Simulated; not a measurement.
# LiO, PBE: a self-consistent calculation at fixed positions

Program: an electronic-structure code (development build), plane waves with its own PAW datasets. The system is an isolated atom, molecule or cluster in a periodic box.

## Input

Lengths are in Å, energies in eV and positions fractional. Keys for the starting density, mixing and convergence are left out.

```yaml
crystal:
  lattice:
    - [10.995237, 0.0, 0.0]
    - [0.0, 5.552812, 0.0]
    - [0.0, 0.0, 9.754403]
  atoms:
    - { symbol: Li, position: [0.878713, 0.425755, 0.90702] }
    - { symbol: O, position: [0.01247, 0.416811, 0.807263] }
kpoints:
  mp_grid: { grid: [1, 1, 1], shift: [0.0, 0.0, 0.0] }
magnetization:
  spin_polarized: false
scf:
  occupations: { method: fermi_dirac }
  lower_state_search: "off"
hamiltonian:
  pseudopotentials: { kind: paw }
  xc: pbe
basis:
  ecutwfc: 420
```

## Result

- Free energy: -768.2663 eV per cell, -384.1331 eV per atom (its zero depends on the PAW datasets)
- Energy extrapolated to zero smearing: -768.1403 eV per cell
- Valence electrons: 9
- k-points at the start of the run: 1
- Spin: not polarised

Electrons near each atom are the smooth valence density's integral over a sphere (radii in Å: Li 1.40, O 0.95). The spheres may overlap, only waves up to 11 Å⁻¹ are summed, and the values aren't ionic charges.

| Atom | Electrons |
|---|---|
| Li 1 | 2.98 |
| O 2 | 5.33 |

Long-wave Fourier components of the smooth valence density, as its integral over the cell times exp(-iG·r), in electrons:

| h k l | d, Å | Re | Im |
|---|---|---|---|
| 1 0 0 | 10.995 | 8.12 | 1.01 |
| 0 0 1 | 9.754 | 4.10 | 7.27 |
| 1 0 1 | 7.297 | 3.12 | 7.74 |
| 1 0 -1 | 7.297 | 3.93 | -5.67 |
| 0 1 0 | 5.553 | -6.99 | -3.90 |
| 2 0 0 | 5.498 | 5.99 | 1.24 |
| 1 1 0 | 4.957 | -5.88 | -4.41 |
| 1 -1 0 | 4.957 | -6.72 | 2.65 |
| 0 0 2 | 4.877 | -3.49 | 5.68 |
| 0 1 1 | 4.826 | -0.09 | -7.40 |
| 0 1 -1 | 4.826 | -6.43 | 3.86 |
| 2 0 1 | 4.789 | 1.74 | 6.69 |
| 2 0 -1 | 4.789 | 2.54 | -3.90 |
| 1 0 2 | 4.458 | -4.55 | 5.82 |

This state isn't known to be the ground state.
